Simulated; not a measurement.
# CoCl2, HSE06: a self-consistent calculation at fixed positions

Program: an electronic-structure code (development build), plane waves with its own PAW datasets. The cell matches entry 9009126 of the Crystallography Open Database, at 1.025 times its volume per atom.

## Input

Lengths are in Å, energies in eV and positions fractional. Keys for the starting density, mixing and convergence are left out.

```yaml
crystal:
  lattice:
    - [1.78650591, 1.03143495, 5.85756171]
    - [-1.78650591, 1.03143495, 5.85756171]
    - [0.0, -2.06287999, 5.85756171]
  atoms:
    - { symbol: Co, position: [0.0, 0.0, 0.0], spin: 3.0 }
    - { symbol: Cl, position: [0.25, 0.25, 0.25] }
    - { symbol: Cl, position: [0.75, 0.75, 0.75] }
kpoints:
  mp_grid: { grid: [6, 6, 6], shift: [0, 0, 0] }
magnetization:
  spin_polarized: true
scf:
  occupations: { method: fermi_dirac, width: 0.0808 }
hamiltonian:
  pseudopotentials: { kind: paw }
  xc: hse06
basis:
  ecutwfc: 420
```

## Result

- Free energy: -7287.9711 eV per cell, -2429.3237 eV per atom (its zero depends on the PAW datasets)
- Energy extrapolated to zero smearing: -7287.9711 eV per cell
- Valence electrons: 31
- k-points at the start of the run: 32
- Spin: collinear
- Total spin moment of the cell: about 3.0 μB

Electrons near each atom are the smooth valence density's integral over a sphere (radii in Å: Co 1.39, Cl 1.28). The spheres may overlap, only waves up to 11 Å⁻¹ are summed, and the values aren't ionic charges. The spin moments are the program's own, from other spheres that don't overlap.

| Atom | Electrons | Spin moment, μB |
|---|---|---|
| Co 1 | 15.85 | 2.73 |
| Cl 2 | 6.24 | 0.10 |
| Cl 3 | 6.24 | 0.10 |

Long-wave Fourier components of the smooth valence density, as its integral over the cell times exp(-iG·r), in electrons:

| h k l | d, Å | Re | Im |
|---|---|---|---|
| 1 1 1 | 5.858 | 15.3 | 0.00 |
| 0 0 1 | 3.047 | 12.4 | 0.00 |
| 0 1 0 | 3.047 | 12.4 | 0.00 |
| 1 0 0 | 3.047 | 12.4 | 0.00 |
| 2 2 2 | 2.929 | 5.53 | 0.00 |
| 0 1 1 | 2.919 | 5.48 | 0.00 |
| 1 0 1 | 2.919 | 5.48 | 0.00 |
| 1 1 0 | 2.919 | 5.48 | 0.00 |
| 1 1 2 | 2.530 | 16.5 | 0.00 |
| 1 2 1 | 2.530 | 16.5 | 0.00 |
| 2 1 1 | 2.530 | 16.5 | 0.00 |
| 1 2 2 | 2.322 | 10.7 | 0.00 |
| 2 1 2 | 2.322 | 10.7 | 0.00 |
| 2 2 1 | 2.322 | 10.7 | 0.00 |

This state isn't known to be the ground state.
